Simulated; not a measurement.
# O6Ba2B2Ca, revPBE with spin-orbit coupling: a self-consistent calculation at fixed positions

Program: an electronic-structure code (development build), plane waves with its own PAW datasets. The cell is strained, with displaced atoms. It was generated, and needn't be a real material.

## Input

Lengths are in Å, energies in eV and positions fractional. Keys for the starting density, mixing and convergence are left out.

```yaml
crystal:
  lattice:
    - [0.010971, 5.243793, -0.040739]
    - [4.765093, -2.612166, 0.042308]
    - [-1.568328, 2.662101, -5.66563]
  atoms:
    - { symbol: O, position: [0.288208, 0.390274, 0.822572] }
    - { symbol: O, position: [0.702268, 0.620285, 0.179047] }
    - { symbol: Ba, position: [0.243197, 0.764037, 0.303669] }
    - { symbol: Ba, position: [0.781148, 0.263343, 0.684001] }
    - { symbol: O, position: [0.274181, 0.732564, 0.716636] }
    - { symbol: O, position: [0.249325, 0.223865, 0.288834] }
    - { symbol: O, position: [0.70126, 0.226887, 0.279438] }
    - { symbol: O, position: [0.745496, 0.754057, 0.720005] }
    - { symbol: B, position: [0.444875, 0.628685, 0.743293] }
    - { symbol: B, position: [0.586333, 0.395744, 0.245368] }
    - { symbol: Ca, position: [0.976853, 0.009064, 0.02237] }
kpoints:
  mp_grid: { grid: [4, 4, 3], shift: [0.0, 0.5, 0.5] }
magnetization:
  noncollinear: true
  spin_orbit: true
scf:
  occupations: { method: fermi_dirac, width: 0.1337 }
hamiltonian:
  pseudopotentials: { kind: paw_fr }
  xc: revpbe
basis:
  ecutwfc: 420
```

## Result

- Free energy: -17482.1604 eV per cell, -1589.2873 eV per atom (its zero depends on the PAW datasets)
- Energy extrapolated to zero smearing: -17482.1604 eV per cell
- Valence electrons: 72
- k-points at the start of the run: 24
- Spin: spinor wavefunctions, with every site's spin moment under 0.01 μB

Electrons near each atom are the smooth valence density's integral over a sphere (radii in Å: O 0.95, Ba 1.40, B 1.15, Ca 1.40). The spheres may overlap, only waves up to 11 Å⁻¹ are summed, and the values aren't ionic charges.

| Atom | Electrons |
|---|---|
| O 1 | 5.91 |
| O 2 | 6.01 |
| Ba 3 | 7.48 |
| Ba 4 | 7.46 |
| O 5 | 5.90 |
| O 6 | 5.81 |
| O 7 | 5.90 |
| O 8 | 5.91 |
| B 9 | 5.77 |
| B 10 | 5.33 |
| Ca 11 | 8.85 |

Long-wave Fourier components of the smooth valence density, as the integral over the cell of the density times exp(-iG·r), in electrons:

| h k l | d, Å | Re | Im |
|---|---|---|---|
| 0 0 1 | 5.638 | 3.08 | -1.24 |
| 0 1 0 | 4.589 | -2.37 | 0.12 |
| 1 -1 1 | 4.443 | 1.93 | 0.76 |
| 1 0 0 | 4.427 | -0.09 | 0.86 |
| 0 1 -1 | 4.158 | 9.87 | 4.05 |
| 1 0 1 | 4.065 | 6.23 | 1.54 |
| 1 -1 0 | 4.008 | 6.58 | 1.83 |
| 0 1 1 | 3.162 | -4.94 | -3.20 |
| 1 -1 2 | 3.131 | 3.36 | 0.19 |
| 1 0 -1 | 3.094 | 2.53 | 0.61 |
| 0 0 2 | 2.819 | -23.1 | -1.73 |
| 0 1 -2 | 2.761 | 2.39 | -0.53 |
| 1 0 2 | 2.743 | 20.8 | -0.88 |
| 1 1 0 | 2.724 | 8.48 | 0.17 |

This state isn't known to be the ground state.
